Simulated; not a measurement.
# Lu2P2O8, a composed functional: a self-consistent calculation at fixed positions

Program: an electronic-structure code (development build), plane waves with its own PAW datasets. The cell is a slab in vacuum. It was generated, and needn't be a real material.

## Input

Lengths are in Å, energies in eV and positions fractional. Keys for the starting density, mixing and convergence are left out.

```yaml
crystal:
  lattice:
    - [5.705414, 0.0, 0.0]
    - [-1.587877, 5.479838, 0.0]
    - [0.0, 0.0, 20.43061542]
  atoms:
    - { symbol: Lu, position: [0.631132, 0.372109, 0.58395771] }
    - { symbol: Lu, position: [0.814504, 0.199635, 0.41604229] }
    - { symbol: P, position: [0.022255, 0.979892, 0.52695263] }
    - { symbol: P, position: [0.407831, 0.593593, 0.47271135] }
    - { symbol: O, position: [0.045247, 0.947859, 0.45013938] }
    - { symbol: O, position: [0.518306, 0.834693, 0.43275149] }
    - { symbol: O, position: [0.85433, 0.159875, 0.52811538] }
    - { symbol: O, position: [0.15891, 0.476403, 0.43344265] }
    - { symbol: O, position: [0.385675, 0.615671, 0.54622768] }
    - { symbol: O, position: [0.27206, 0.091472, 0.56088088] }
    - { symbol: O, position: [0.580564, 0.411657, 0.46625307] }
    - { symbol: O, position: [0.909249, 0.723596, 0.56082848] }
kpoints:
  mp_grid: { grid: [4, 4, 1], shift: [0.0, 0.0, 0.0] }
magnetization:
  spin_polarized: false
scf:
  occupations: { method: fermi_dirac }
  lower_state_search: "off"
hamiltonian:
  pseudopotentials: { kind: paw }
  xc: { exchange: { b88: 0.71, pbe: 0.29 }, correlation: vwn5 }
efield:
  axis: 3
  dipole_correction: true
basis:
  ecutwfc: 420
```

## Result

- Free energy: -35848.6357 eV per cell, -2987.3863 eV per atom (its zero depends on the PAW datasets)
- Energy extrapolated to zero smearing: -35848.6343 eV per cell
- Valence electrons: 108
- k-points at the start of the run: 10
- Spin: not polarised

Electrons near each atom are the smooth valence density's integral over a sphere (radii in Å: Lu 1.40, P 1.39, O 0.95). The spheres may overlap, only waves up to 11 Å⁻¹ are summed, and the values aren't ionic charges.

| Atom | Electrons |
|---|---|
| Lu 1 | 22.74 |
| Lu 2 | 22.81 |
| P 3 | 8.92 |
| P 4 | 8.93 |
| O 5 | 5.84 |
| O 6 | 5.86 |
| O 7 | 5.90 |
| O 8 | 5.86 |
| O 9 | 5.91 |
| O 10 | 5.89 |
| O 11 | 5.86 |
| O 12 | 5.86 |

Long-wave Fourier components of the smooth valence density, as its integral over the cell times exp(-iG·r), in electrons:

| h k l | d, Å | Re | Im |
|---|---|---|---|
| 0 0 1 | 20.431 | -97.6 | -0.81 |
| 0 0 2 | 10.215 | 69.5 | 1.32 |
| 0 0 3 | 6.810 | -31.6 | -1.32 |
| 1 0 0 | 5.480 | -4.46 | 28.1 |
| 0 1 0 | 5.480 | -7.19 | -28.9 |
| 1 0 1 | 5.293 | 5.12 | -33.1 |
| 1 0 -1 | 5.293 | 2.33 | -14.9 |
| 0 1 1 | 5.293 | 4.34 | 16.2 |
| 0 1 -1 | 5.293 | 7.92 | 33.2 |
| 0 0 4 | 5.108 | -5.85 | 0.75 |
| 1 0 2 | 4.829 | -4.15 | 28.2 |
| 1 0 -2 | 4.829 | 0.58 | -2.23 |
| 0 1 2 | 4.829 | -0.31 | 0.63 |
| 0 1 -2 | 4.829 | -6.36 | -27.7 |

This state isn't known to be the ground state.
